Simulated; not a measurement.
# O6Na3Tl3, PBE: a self-consistent calculation at fixed positions

Program: an electronic-structure code (development build), plane waves with its own PAW datasets. The cell is a slab in vacuum. It was generated, and needn't be a real material.

## Input

Lengths are in Å, energies in eV and positions fractional. Keys for the starting density, mixing and convergence are left out.

```yaml
crystal:
  lattice:
    - [5.857142, 0.0, 0.0]
    - [-1.001857, 3.362965, 0.0]
    - [0.0, 0.0, 21.405279]
  atoms:
    - { symbol: O, position: [0.750775, 0.32576, 0.016783] }
    - { symbol: O, position: [0.630891, 0.735816, 0.154162] }
    - { symbol: O, position: [0.541566, 0.211353, 0.29278] }
    - { symbol: O, position: [0.200413, 0.029743, 0.0844] }
    - { symbol: O, position: [0.085235, 0.468799, 0.222072] }
    - { symbol: O, position: [0.005813, 0.922594, 0.356053] }
    - { symbol: Na, position: [0.47932, 0.665152, 0.049307] }
    - { symbol: Na, position: [0.359194, 0.118543, 0.187814] }
    - { symbol: Na, position: [0.275361, 0.587258, 0.324044] }
    - { symbol: Tl, position: [0.910906, 0.387835, 0.11518] }
    - { symbol: Tl, position: [0.815952, 0.846032, 0.259653] }
    - { symbol: Tl, position: [0.739106, 0.266092, 0.391013] }
kpoints:
  mp_grid: { grid: [3, 5, 1], shift: [0.0, 0.0, 0.0] }
magnetization:
  spin_polarized: false
scf:
  occupations: { method: fermi_dirac }
  lower_state_search: "off"
hamiltonian:
  pseudopotentials: { kind: paw }
  xc: pbe
basis:
  ecutwfc: 420
```

## Result

- Free energy: -42189.5602 eV per cell, -3515.7967 eV per atom (its zero depends on the PAW datasets)
- Energy extrapolated to zero smearing: -42189.3590 eV per cell
- Valence electrons: 102
- k-points at the start of the run: 8
- Spin: not polarised

Electrons near each atom are the smooth valence density's integral over a sphere (radii in Å: O 0.95, Na 1.40, Tl 1.40). The spheres may overlap, only waves up to 11 Å⁻¹ are summed, and the values aren't ionic charges.

| Atom | Electrons |
|---|---|
| O 1 | 5.32 |
| O 2 | 5.46 |
| O 3 | 5.51 |
| O 4 | 5.40 |
| O 5 | 5.48 |
| O 6 | 5.50 |
| Na 7 | 8.32 |
| Na 8 | 8.39 |
| Na 9 | 8.38 |
| Tl 10 | 11.09 |
| Tl 11 | 11.14 |
| Tl 12 | 11.21 |

Long-wave Fourier components of the smooth valence density, as its integral over the cell times exp(-iG·r), in electrons:

| h k l | d, Å | Re | Im |
|---|---|---|---|
| 0 0 1 | 21.405 | 17.1 | -73.1 |
| 0 0 2 | 10.703 | -17.9 | -7.99 |
| 0 0 3 | 7.135 | 12.7 | -12.5 |
| 1 0 0 | 5.613 | 1.11 | 13.3 |
| 1 0 1 | 5.430 | 2.46 | -4.69 |
| 1 0 -1 | 5.430 | -10.0 | 1.18 |
| 0 0 4 | 5.351 | -9.13 | -15.2 |
| 1 0 2 | 4.971 | -9.52 | 6.12 |
| 1 0 -2 | 4.971 | 1.49 | 3.05 |
| 1 0 3 | 4.412 | 2.71 | 3.20 |
| 1 0 -3 | 4.412 | -8.46 | 4.95 |
| 0 0 5 | 4.281 | 0.14 | -0.78 |
| 1 0 4 | 3.873 | -11.3 | 1.90 |
| 1 0 -4 | 3.873 | -2.44 | -1.54 |

This state isn't known to be the ground state.
